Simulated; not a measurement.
# I2Cl4Cs2PdPt, a composed functional: a self-consistent calculation at fixed positions

Program: an electronic-structure code (development build), plane waves with its own PAW datasets. The cell is a crystal's, with a point defect. It was generated, and needn't be a real material.

## Input

Lengths are in Å, energies in eV and positions fractional. Keys for the starting density, mixing and convergence are left out.

```yaml
crystal:
  lattice:
    - [-4.192107, 3.973932, 4.607063]
    - [4.036904, -4.025967, 4.513585]
    - [4.26327, 4.09713, -4.65421]
  atoms:
    - { symbol: I, position: [0.344916, 0.346084, 0.995202] }
    - { symbol: I, position: [0.657168, 0.655649, 0.007741] }
    - { symbol: Cl, position: [0.206341, 0.206927, 0.404665] }
    - { symbol: Cl, position: [0.194075, 0.791971, 0.997833] }
    - { symbol: Cl, position: [0.803217, 0.803149, 0.603375] }
    - { symbol: Cl, position: [0.797908, 0.197326, 0.996938] }
    - { symbol: Cs, position: [0.747415, 0.255601, 0.501315] }
    - { symbol: Cs, position: [0.254476, 0.750843, 0.50982] }
    - { symbol: Pd, position: [0.00327, 0.002603, 0.999318] }
    - { symbol: Pt, position: [0.739848, 0.526474, 0.27335] }
kpoints:
  mp_grid: { grid: [3, 3, 3], shift: [0.0, 0.5, 0.5] }
magnetization:
  spin_polarized: false
scf:
  occupations: { method: gaussian, width: 0.0545 }
  lower_state_search: "off"
hamiltonian:
  pseudopotentials: { kind: paw }
  xc: { exchange: { b88: 0.61, slater: 0.39 }, correlation: pbesol }
basis:
  ecutwfc: 420
```

## Result

- Free energy: -49718.3891 eV per cell, -4971.8389 eV per atom (its zero depends on the PAW datasets)
- Energy extrapolated to zero smearing: -49718.3891 eV per cell
- Valence electrons: 116
- k-points at the start of the run: 14
- Spin: not polarised

Electrons near each atom are the smooth valence density's integral over a sphere (radii in Å: I 1.40, Cl 1.28, Cs 1.40, Pd 1.40, Pt 1.40). The spheres may overlap, only waves up to 11 Å⁻¹ are summed, and the values aren't ionic charges.

| Atom | Electrons |
|---|---|
| I 1 | 15.23 |
| I 2 | 15.21 |
| Cl 3 | 6.19 |
| Cl 4 | 6.21 |
| Cl 5 | 6.34 |
| Cl 6 | 6.22 |
| Cs 7 | 6.68 |
| Cs 8 | 6.68 |
| Pd 9 | 17.42 |
| Pt 10 | 17.30 |

Long-wave Fourier components of the smooth valence density, as its integral over the cell times exp(-iG·r), in electrons:

| h k l | d, Å | Re | Im |
|---|---|---|---|
| 1 0 -1 | 6.242 | -9.24 | -3.68 |
| 0 1 -1 | 6.076 | 5.96 | -15.9 |
| 0 1 0 | 6.035 | -9.24 | 2.38 |
| 1 0 0 | 6.009 | 5.71 | 15.3 |
| 0 0 1 | 5.835 | 31.9 | -14.8 |
| 1 -1 0 | 5.736 | 37.6 | -15.3 |
| 1 1 -1 | 4.558 | 30.0 | 0.02 |
| 1 -1 -1 | 4.148 | 45.5 | 5.59 |
| 1 -1 1 | 4.035 | 18.9 | -1.58 |
| 1 1 -2 | 3.649 | 13.7 | 12.4 |
| 2 0 -1 | 3.596 | 18.3 | -12.9 |
| 0 2 -1 | 3.542 | 17.0 | 10.9 |
| 1 1 0 | 3.538 | 12.5 | -11.9 |
| 1 0 -2 | 3.484 | -0.73 | -12.3 |

This state isn't known to be the ground state.
